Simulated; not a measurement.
# Na2S4Sb2, PBE: a self-consistent calculation at fixed positions

Program: an electronic-structure code (development build), plane waves with its own PAW datasets. The cell matches entry 1530128 of the Crystallography Open Database, at 1.045 times its volume per atom.

## Input

Lengths are in Å, energies in eV and positions fractional. Keys for the starting density, mixing and convergence are left out.

```yaml
crystal:
  lattice:
    - [5.914761, 0.0, 0.0]
    - [-0.007226, 5.911717, 0.0]
    - [-2.760777, -2.766369, 5.728499]
  atoms:
    - { symbol: Na, position: [0.3684, 0.6338, 0.7495] }
    - { symbol: Na, position: [0.6316, 0.3662, 0.2505] }
    - { symbol: S, position: [0.3091, 0.1319, 0.7399] }
    - { symbol: S, position: [0.6909, 0.8681, 0.2601] }
    - { symbol: Sb, position: [0.10271, 0.89721, 0.25] }
    - { symbol: Sb, position: [0.89729, 0.10279, 0.75] }
    - { symbol: S, position: [0.1319, 0.3093, 0.2406] }
    - { symbol: S, position: [0.8681, 0.6907, 0.7594] }
kpoints:
  mp_grid: { grid: [4, 4, 3], shift: [0.5, 0.0, 0.0] }
magnetization:
  spin_polarized: false
scf:
  occupations: { method: fermi_dirac }
  lower_state_search: "off"
hamiltonian:
  pseudopotentials: { kind: paw }
  xc: pbe
basis:
  ecutwfc: 420
```

## Result

- Free energy: -19555.5935 eV per cell, -2444.4492 eV per atom (its zero depends on the PAW datasets)
- Energy extrapolated to zero smearing: -19555.5932 eV per cell
- Valence electrons: 72
- k-points at the start of the run: 24
- Spin: not polarised

Electrons near each atom are the smooth valence density's integral over a sphere (radii in Å: Na 1.40, S 1.32, Sb 1.40). The spheres may overlap, only waves up to 11 Å⁻¹ are summed, and the values aren't ionic charges.

| Atom | Electrons |
|---|---|
| Na 1 | 8.22 |
| Na 2 | 8.22 |
| S 3 | 5.29 |
| S 4 | 5.29 |
| Sb 5 | 12.96 |
| Sb 6 | 12.96 |
| S 7 | 5.30 |
| S 8 | 5.30 |

Long-wave Fourier components of the smooth valence density, as the integral over the cell of the density times exp(-iG·r), in electrons:

| h k l | d, Å | Re | Im |
|---|---|---|---|
| 0 0 1 | 5.729 | -0.09 | 0.00 |
| 1 0 0 | 5.327 | 11.7 | 0.00 |
| 0 1 0 | 5.324 | 11.8 | 0.00 |
| 1 0 -1 | 5.183 | 1.73 | 0.00 |
| 0 1 -1 | 5.182 | -1.54 | 0.00 |
| 1 -1 0 | 4.184 | 11.6 | 0.00 |
| 1 1 -1 | 4.174 | -0.24 | 0.00 |
| 1 1 0 | 3.452 | 21.3 | 0.00 |
| 1 -1 1 | 3.379 | -21.0 | 0.00 |
| 1 -1 -1 | 3.378 | 21.0 | 0.00 |
| 1 1 -2 | 3.300 | -20.8 | 0.00 |
| 1 0 1 | 3.258 | 0.39 | 0.00 |
| 0 1 1 | 3.257 | -0.46 | 0.00 |
| 0 1 -2 | 3.160 | -6.23 | 0.00 |

This state isn't known to be the ground state.
